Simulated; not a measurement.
# Mo6Pt2, PBE: a self-consistent calculation at fixed positions

Program: an electronic-structure code (development build), plane waves with its own PAW datasets. The cell matches entry 1522788 of the Crystallography Open Database, at 1.041 times its volume per atom.

## Input

Lengths are in Å, energies in eV and positions fractional. Keys for the starting density, mixing and convergence are left out.

```yaml
crystal:
  lattice:
    - [5.05455522, 0.0, 0.0]
    - [0.0, 5.05455522, 0.0]
    - [0.0, 0.0, 5.05455522]
  atoms:
    - { symbol: Mo, position: [0.25, 0.0, 0.5], spin: 2.0 }
    - { symbol: Mo, position: [0.5, 0.75, 0.0], spin: 2.0 }
    - { symbol: Mo, position: [0.75, 0.0, 0.5], spin: 2.0 }
    - { symbol: Mo, position: [0.5, 0.25, 0.0], spin: 2.0 }
    - { symbol: Mo, position: [0.0, 0.5, 0.75], spin: 2.0 }
    - { symbol: Mo, position: [0.0, 0.5, 0.25], spin: 2.0 }
    - { symbol: Pt, position: [0.0, 0.0, 0.0], spin: 0.0 }
    - { symbol: Pt, position: [0.5, 0.5, 0.5], spin: 0.0 }
kpoints:
  mp_grid: { grid: [4, 4, 4], shift: [0.5, 0.5, 0.5] }
magnetization:
  spin_polarized: true
scf:
  occupations: { method: fermi_dirac }
hamiltonian:
  pseudopotentials: { kind: paw }
  xc: pbe
basis:
  ecutwfc: 420
```

## Result

- Free energy: -54783.4140 eV per cell, -6847.9268 eV per atom (its zero depends on the PAW datasets)
- Energy extrapolated to zero smearing: -54783.3133 eV per cell
- Valence electrons: 120
- k-points at the start of the run: 4
- Spin: collinear, with every site's spin moment under 0.01 μB

Electrons near each atom are the smooth valence density's integral over a sphere (radii in Å: Mo 1.40, Pt 1.40). The spheres may overlap, only waves up to 11 Å⁻¹ are summed, and the values aren't ionic charges.

| Atom | Electrons |
|---|---|
| Mo 1 | 12.74 |
| Mo 2 | 12.74 |
| Mo 3 | 12.74 |
| Mo 4 | 12.74 |
| Mo 5 | 12.74 |
| Mo 6 | 12.74 |
| Pt 7 | 17.20 |
| Pt 8 | 17.20 |

Long-wave Fourier components of the smooth valence density, as its integral over the cell times exp(-iG·r), in electrons:

| h k l | d, Å | Re | Im |
|---|---|---|---|
| 0 1 1 | 3.574 | 6.83 | 0.00 |
| 0 1 -1 | 3.574 | 6.83 | 0.00 |
| 1 0 1 | 3.574 | 6.83 | 0.00 |
| 1 0 -1 | 3.574 | 6.83 | 0.00 |
| 1 1 0 | 3.574 | 6.83 | 0.00 |
| 1 -1 0 | 3.574 | 6.83 | 0.00 |
| 0 0 2 | 2.527 | 30.6 | 0.00 |
| 0 2 0 | 2.527 | 30.6 | 0.00 |
| 2 0 0 | 2.527 | 30.6 | 0.00 |
| 0 1 2 | 2.260 | 21.2 | 0.00 |
| 0 1 -2 | 2.260 | 21.2 | 0.00 |
| 0 2 1 | 2.260 | -21.2 | 0.00 |
| 0 2 -1 | 2.260 | -21.2 | 0.00 |
| 1 0 2 | 2.260 | -21.2 | 0.00 |

This state isn't known to be the ground state.
